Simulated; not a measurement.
# Co2F6, PBE +U: a self-consistent calculation at fixed positions

Program: an electronic-structure code (development build), plane waves with its own PAW datasets. The cell is a known structure type with other elements put in, at an estimated volume. It was generated, and needn't be a real material.

## Input

Lengths are in Å, energies in eV and positions fractional. Keys for the starting density, mixing and convergence are left out.

```yaml
crystal:
  lattice:
    - [3.77717129, 0.0, 0.0]
    - [0.0, 3.77717129, 0.0]
    - [0.0, 0.0, 7.55434257]
  symmetry: { detect: false, time_reversal: true }
  atoms:
    - { symbol: Co, position: [0.0, 0.0, 0.0], spin: 4.0 }
    - { symbol: Co, position: [0.0, 0.0, 0.5], spin: -4.0 }
    - { symbol: F, position: [0.5, 0.0, 0.0] }
    - { symbol: F, position: [0.5, 0.0, 0.5] }
    - { symbol: F, position: [0.0, 0.5, 0.0] }
    - { symbol: F, position: [0.0, 0.5, 0.5] }
    - { symbol: F, position: [0.0, 0.0, 0.25] }
    - { symbol: F, position: [0.0, 0.0, 0.75] }
kpoints:
  mp_grid: { grid: [5, 5, 3], shift: [0.0, 0.0, 0.0] }
magnetization:
  spin_polarized: true
scf:
  occupations: { method: gaussian, width: 0.0226 }
  lower_state_search: "off"
hamiltonian:
  pseudopotentials: { kind: paw }
  xc: pbe
  hubbard:
    projectors: all-electron-ortho-atomic
    sites: [{ l: d, u_eff: 6.45, site: 0 }, { l: d, u_eff: 6.45, site: 1 }]
basis:
  ecutwfc: 420
```

## Result

- Free energy: -15094.8988 eV per cell, -1886.8624 eV per atom (its zero depends on the PAW datasets)
- Energy extrapolated to zero smearing: -15094.8988 eV per cell
- Valence electrons: 76
- k-points at the start of the run: 38
- Spin: collinear
- Total spin moment of the cell: about 0.0 μB

Electrons near each atom are the smooth valence density's integral over a sphere (radii in Å: Co 1.39, F 0.96). The spheres may overlap, only waves up to 11 Å⁻¹ are summed, and the values aren't ionic charges. The spin moments are the program's own, from other spheres that don't overlap.

| Atom | Electrons | Spin moment, μB |
|---|---|---|
| Co 1 | 17.20 | 3.18 |
| Co 2 | 17.20 | -3.18 |
| F 3 | 6.75 | 0.16 |
| F 4 | 6.76 | -0.14 |
| F 5 | 6.76 | 0.14 |
| F 6 | 6.75 | -0.16 |
| F 7 | 6.74 | 0.00 |
| F 8 | 6.74 | 0.00 |

Long-wave Fourier components of the smooth valence density, as the integral over the cell of the density times exp(-iG·r), in electrons:

| h k l | d, Å | Re | Im |
|---|---|---|---|
| 0 1 0 | 3.777 | 38.6 | 0.00 |
| 1 0 0 | 3.777 | 38.6 | 0.00 |
| 0 0 2 | 3.777 | 38.7 | 0.00 |
| 0 1 1 | 3.378 | -0.09 | 0.00 |
| 1 0 1 | 3.378 | 0.09 | 0.00 |
| 1 1 0 | 2.671 | 12.6 | 0.00 |
| 1 -1 0 | 2.671 | 12.6 | 0.00 |
| 0 1 2 | 2.671 | 12.7 | 0.00 |
| 0 1 -2 | 2.671 | 12.5 | 0.00 |
| 1 0 2 | 2.671 | 12.7 | 0.00 |
| 1 0 -2 | 2.671 | 12.5 | 0.00 |
| 1 -1 1 | 2.518 | 0.04 | 0.00 |
| 1 -1 -1 | 2.518 | -0.04 | 0.00 |
| 1 1 2 | 2.181 | -5.85 | 0.00 |

This state isn't known to be the ground state.
